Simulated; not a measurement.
# SiCH6, BLYP: a self-consistent calculation at fixed positions

Program: an electronic-structure code (development build), plane waves with its own PAW datasets. The system is an isolated atom, molecule or cluster in a periodic box.

## Input

Lengths are in Å, energies in eV and positions fractional. Keys for the starting density, mixing and convergence are left out.

```yaml
crystal:
  lattice:
    - [12.471726, 0.0, 0.0]
    - [0.0, 12.495772, 0.0]
    - [0.0, 0.0, 12.058502]
  atoms:
    - { symbol: Si, position: [0.526360222, 0.554008803, 0.495565958] }
    - { symbol: C, position: [0.453753541, 0.425746636, 0.544389186] }
    - { symbol: H, position: [0.636088354, 0.55108597, 0.536908604] }
    - { symbol: H, position: [0.470196984, 0.636788646, 0.530458276] }
    - { symbol: H, position: [0.523635803, 0.55302601, 0.37638227] }
    - { symbol: H, position: [0.440061305, 0.419470974, 0.62361773] }
    - { symbol: H, position: [0.363911646, 0.438834458, 0.492115059] }
    - { symbol: H, position: [0.492036285, 0.363211354, 0.500819376] }
kpoints:
  mp_grid: { grid: [1, 1, 1], shift: [0.0, 0.0, 0.0] }
magnetization:
  spin_polarized: false
scf:
  occupations: { method: gaussian, width: 0.0267 }
  lower_state_search: "off"
hamiltonian:
  pseudopotentials: { kind: paw }
  xc: blyp
basis:
  ecutwfc: 420
```

## Result

- Free energy: -986.7602 eV per cell, -123.3450 eV per atom (its zero depends on the PAW datasets)
- Energy extrapolated to zero smearing: -986.7602 eV per cell
- Valence electrons: 14
- k-points at the start of the run: 1
- Spin: not polarised

Electrons near each atom are the smooth valence density's integral over a sphere (radii in Å: Si 1.40, C 1.06, H 0.66). The spheres may overlap, only waves up to 11 Å⁻¹ are summed, and the values aren't ionic charges.

| Atom | Electrons |
|---|---|
| Si 1 | 4.32 |
| C 2 | 4.45 |
| H 3 | 0.75 |
| H 4 | 0.84 |
| H 5 | 0.76 |
| H 6 | 1.03 |
| H 7 | 0.68 |
| H 8 | 0.92 |

Long-wave Fourier components of the smooth valence density, as its integral over the cell times exp(-iG·r), in electrons:

| h k l | d, Å | Re | Im |
|---|---|---|---|
| 0 1 0 | 12.496 | -11.8 | -0.70 |
| 1 0 0 | 12.472 | -12.5 | -0.94 |
| 0 0 1 | 12.059 | -12.7 | 1.32 |
| 1 1 0 | 8.827 | 9.18 | 1.34 |
| 1 -1 0 | 8.827 | 11.8 | 0.07 |
| 0 1 1 | 8.677 | 11.5 | -0.40 |
| 0 1 -1 | 8.677 | 9.86 | 1.70 |
| 1 0 1 | 8.669 | 11.7 | -0.27 |
| 1 0 -1 | 8.669 | 10.7 | 1.99 |
| 1 1 1 | 7.123 | -9.44 | -0.57 |
| 1 1 -1 | 7.123 | -7.05 | -1.90 |
| 1 -1 1 | 7.123 | -10.2 | 1.06 |
| 1 -1 -1 | 7.123 | -11.0 | -1.16 |
| 0 2 0 | 6.248 | 6.72 | 1.22 |

This state isn't known to be the ground state.
